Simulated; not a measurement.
# Ag2AsRbO4, PBE: a self-consistent calculation at fixed positions

Program: an electronic-structure code (development build), plane waves with its own PAW datasets. The cell is a known structure type with other elements put in, then strained and with its atoms displaced. It was generated, and needn't be a real material.

## Input

Lengths are in Å, energies in eV and positions fractional. Keys for the starting density, mixing and convergence are left out.

```yaml
crystal:
  lattice:
    - [-3.093163, 3.184367, 3.718685]
    - [3.105589, -3.108186, 3.665539]
    - [3.047782, 3.062805, -3.65518]
  atoms:
    - { symbol: Ag, position: [0.230678, 0.718113, 0.459339] }
    - { symbol: Ag, position: [0.792415, 0.268568, 0.527244] }
    - { symbol: As, position: [0.984011, 0.007512, 0.012065] }
    - { symbol: Rb, position: [0.518394, 0.541052, 0.021979] }
    - { symbol: O, position: [0.027059, 0.700949, 0.986965] }
    - { symbol: O, position: [0.298859, 0.289412, 0.330788] }
    - { symbol: O, position: [0.717986, 0.033061, 0.994724] }
    - { symbol: O, position: [0.980866, 0.971355, 0.64732] }
kpoints:
  mp_grid: { grid: [4, 4, 4], shift: [0.0, 0.5, 0.0] }
magnetization:
  spin_polarized: false
scf:
  occupations: { method: fermi_dirac, width: 0.1253 }
  lower_state_search: "off"
hamiltonian:
  pseudopotentials: { kind: paw }
  xc: pbe
basis:
  ecutwfc: 420
```

## Result

- Free energy: -25571.0242 eV per cell, -3196.3780 eV per atom (its zero depends on the PAW datasets)
- Energy extrapolated to zero smearing: -25571.0194 eV per cell
- Valence electrons: 86
- k-points at the start of the run: 32
- Spin: not polarised

Electrons near each atom are the smooth valence density's integral over a sphere (radii in Å: Ag 1.40, As 1.40, Rb 1.40, O 0.95). The spheres may overlap, only waves up to 11 Å⁻¹ are summed, and the values aren't ionic charges.

| Atom | Electrons |
|---|---|
| Ag 1 | 17.82 |
| Ag 2 | 17.85 |
| As 3 | 16.38 |
| Rb 4 | 7.47 |
| O 5 | 5.66 |
| O 6 | 5.64 |
| O 7 | 5.90 |
| O 8 | 5.52 |

Long-wave Fourier components of the smooth valence density, as its integral over the cell times exp(-iG·r), in electrons:

| h k l | d, Å | Re | Im |
|---|---|---|---|
| 1 0 0 | 4.817 | 20.1 | 1.35 |
| 0 1 0 | 4.735 | 8.73 | 0.58 |
| 0 1 -1 | 4.721 | 11.0 | 1.61 |
| 1 0 -1 | 4.718 | 13.2 | 2.24 |
| 1 -1 0 | 4.416 | -6.95 | 5.63 |
| 0 0 1 | 4.351 | -7.62 | -2.74 |
| 1 1 -1 | 3.692 | -14.3 | 2.50 |
| 1 -1 1 | 3.123 | 30.8 | -1.22 |
| 1 -1 -1 | 3.076 | 29.9 | 0.42 |
| 2 0 -1 | 2.849 | 34.3 | -13.9 |
| 1 1 0 | 2.839 | 35.6 | 10.6 |
| 0 2 -1 | 2.816 | 36.1 | -13.1 |
| 1 1 -2 | 2.792 | 38.6 | 12.8 |
| 2 -1 0 | 2.634 | -3.13 | -6.09 |

This state isn't known to be the ground state.
